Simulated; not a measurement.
# Dy2O2Br2, a composed functional: a self-consistent calculation at fixed positions

Program: an electronic-structure code (development build), plane waves with its own PAW datasets. The cell is a known structure type with other elements put in, at an estimated volume. It was generated, and needn't be a real material.

## Input

Lengths are in Å, energies in eV and positions fractional. Keys for the starting density, mixing and convergence are left out.

```yaml
crystal:
  lattice:
    - [3.96829, 0.0, 0.0]
    - [0.0, 3.96829, 0.0]
    - [0.0, 0.0, 7.285491]
  atoms:
    - { symbol: Dy, position: [0.25, 0.25, 0.15763], spin: 5.0 }
    - { symbol: Dy, position: [0.75, 0.75, 0.84237], spin: -5.0 }
    - { symbol: O, position: [0.75, 0.25, 0.0] }
    - { symbol: O, position: [0.25, 0.75, 0.0] }
    - { symbol: Br, position: [0.25, 0.25, 0.64087] }
    - { symbol: Br, position: [0.75, 0.75, 0.35913] }
kpoints:
  mp_grid: { grid: [5, 5, 3], shift: [0, 0, 0] }
magnetization:
  spin_polarized: true
scf:
  occupations: { method: gaussian, width: 0.2199 }
hamiltonian:
  pseudopotentials: { kind: paw }
  xc:
    exchange: pbe
    correlation: pbe
    exx: { coeff: 0.317, omega: 0.181 }
basis:
  ecutwfc: 420
```

## Result

- Free energy: -27932.1766 eV per cell, -4655.3628 eV per atom (its zero depends on the PAW datasets)
- Energy extrapolated to zero smearing: -27932.1766 eV per cell
- Valence electrons: 66
- k-points at the start of the run: 12
- Spin: collinear
- Total spin moment of the cell: about 0.0 μB

Electrons near each atom are the smooth valence density's integral over a sphere (radii in Å: Dy 1.40, O 0.95, Br 1.40). The spheres may overlap, only waves up to 11 Å⁻¹ are summed, and the values aren't ionic charges. The spin moments are the program's own, from other spheres that don't overlap.

| Atom | Electrons | Spin moment, μB |
|---|---|---|
| Dy 1 | 17.67 | 4.95 |
| Dy 2 | 17.67 | -4.95 |
| O 3 | 5.78 | 0.00 |
| O 4 | 5.78 | 0.00 |
| Br 5 | 6.19 | 0.00 |
| Br 6 | 6.19 | 0.00 |

Long-wave Fourier components of the smooth valence density, as its integral over the cell times exp(-iG·r), in electrons:

| h k l | d, Å | Re | Im |
|---|---|---|---|
| 0 0 1 | 7.285 | 23.7 | 0.00 |
| 0 0 2 | 3.643 | -2.49 | 0.00 |
| 0 1 1 | 3.485 | -17.2 | 0.00 |
| 0 1 -1 | 3.485 | 17.2 | 0.00 |
| 1 0 1 | 3.485 | -17.2 | 0.00 |
| 1 0 -1 | 3.485 | 17.2 | 0.00 |
| 1 1 0 | 2.806 | -20.0 | 0.00 |
| 1 -1 0 | 2.806 | 20.0 | 0.00 |
| 0 1 2 | 2.683 | -25.6 | 0.00 |
| 0 1 -2 | 2.683 | 25.6 | 0.00 |
| 1 0 2 | 2.683 | -25.6 | 0.00 |
| 1 0 -2 | 2.683 | 25.6 | 0.00 |
| 1 1 1 | 2.619 | -1.31 | 0.00 |
| 1 1 -1 | 2.619 | -1.31 | 0.00 |

This state isn't known to be the ground state. An open f shell has many self-consistent states, and a run often ends in a higher one.
